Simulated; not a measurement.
# RbCdF3, PBEsol: a self-consistent calculation at fixed positions

Program: an electronic-structure code (development build), plane waves with its own PAW datasets. The cell is a known structure type with other elements put in, then strained and with its atoms displaced. It was generated, and needn't be a real material.

## Input

Lengths are in Å, energies in eV and positions fractional. Keys for the starting density, mixing and convergence are left out.

```yaml
crystal:
  lattice:
    - [4.297563, -0.014294, -0.080391]
    - [-0.014294, 4.063939, 0.051708]
    - [-0.080391, 0.051708, 4.121113]
  atoms:
    - { symbol: Rb, position: [0.525683, 0.514462, 0.48248] }
    - { symbol: Cd, position: [0.015814, 0.042095, 0.995168] }
    - { symbol: F, position: [0.511055, 0.029215, 0.006536] }
    - { symbol: F, position: [0.018699, 0.498619, 0.989455] }
    - { symbol: F, position: [0.037181, 0.976521, 0.517152] }
kpoints:
  mp_grid: { grid: [4, 5, 5], shift: [0.5, 0.0, 0.5] }
magnetization:
  spin_polarized: false
scf:
  occupations: { method: fermi_dirac }
  lower_state_search: "off"
hamiltonian:
  pseudopotentials: { kind: paw }
  xc: pbesol
basis:
  ecutwfc: 420
```

## Result

- Free energy: -13804.9607 eV per cell, -2760.9921 eV per atom (its zero depends on the PAW datasets)
- Energy extrapolated to zero smearing: -13804.9607 eV per cell
- Valence electrons: 50
- k-points at the start of the run: 50
- Spin: not polarised

Electrons near each atom are the smooth valence density's integral over a sphere (radii in Å: Rb 1.40, Cd 1.40, F 0.96). The spheres may overlap, only waves up to 11 Å⁻¹ are summed, and the values aren't ionic charges.

| Atom | Electrons |
|---|---|
| Rb 1 | 7.48 |
| Cd 2 | 19.38 |
| F 3 | 6.73 |
| F 4 | 6.80 |
| F 5 | 6.75 |

Long-wave Fourier components of the smooth valence density, as its integral over the cell times exp(-iG·r), in electrons:

| h k l | d, Å | Re | Im |
|---|---|---|---|
| 1 0 0 | 4.295 | 16.2 | -2.40 |
| 0 0 1 | 4.118 | 16.4 | 0.67 |
| 0 1 0 | 4.063 | 15.6 | -3.86 |
| 1 0 -1 | 3.031 | 11.9 | -3.03 |
| 1 -1 0 | 2.961 | 11.5 | -0.08 |
| 1 1 0 | 2.943 | 11.1 | -4.24 |
| 0 1 1 | 2.929 | 11.4 | -4.84 |
| 1 0 1 | 2.917 | 12.1 | 1.02 |
| 0 1 -1 | 2.857 | 11.1 | -6.37 |
| 1 -1 -1 | 2.456 | -5.70 | 3.60 |
| 1 1 -1 | 2.403 | -6.31 | -1.60 |
| 1 1 1 | 2.385 | -6.05 | -0.80 |
| 1 -1 1 | 2.355 | -5.30 | 4.19 |
| 2 0 0 | 2.148 | 24.4 | -6.24 |

This state isn't known to be the ground state.
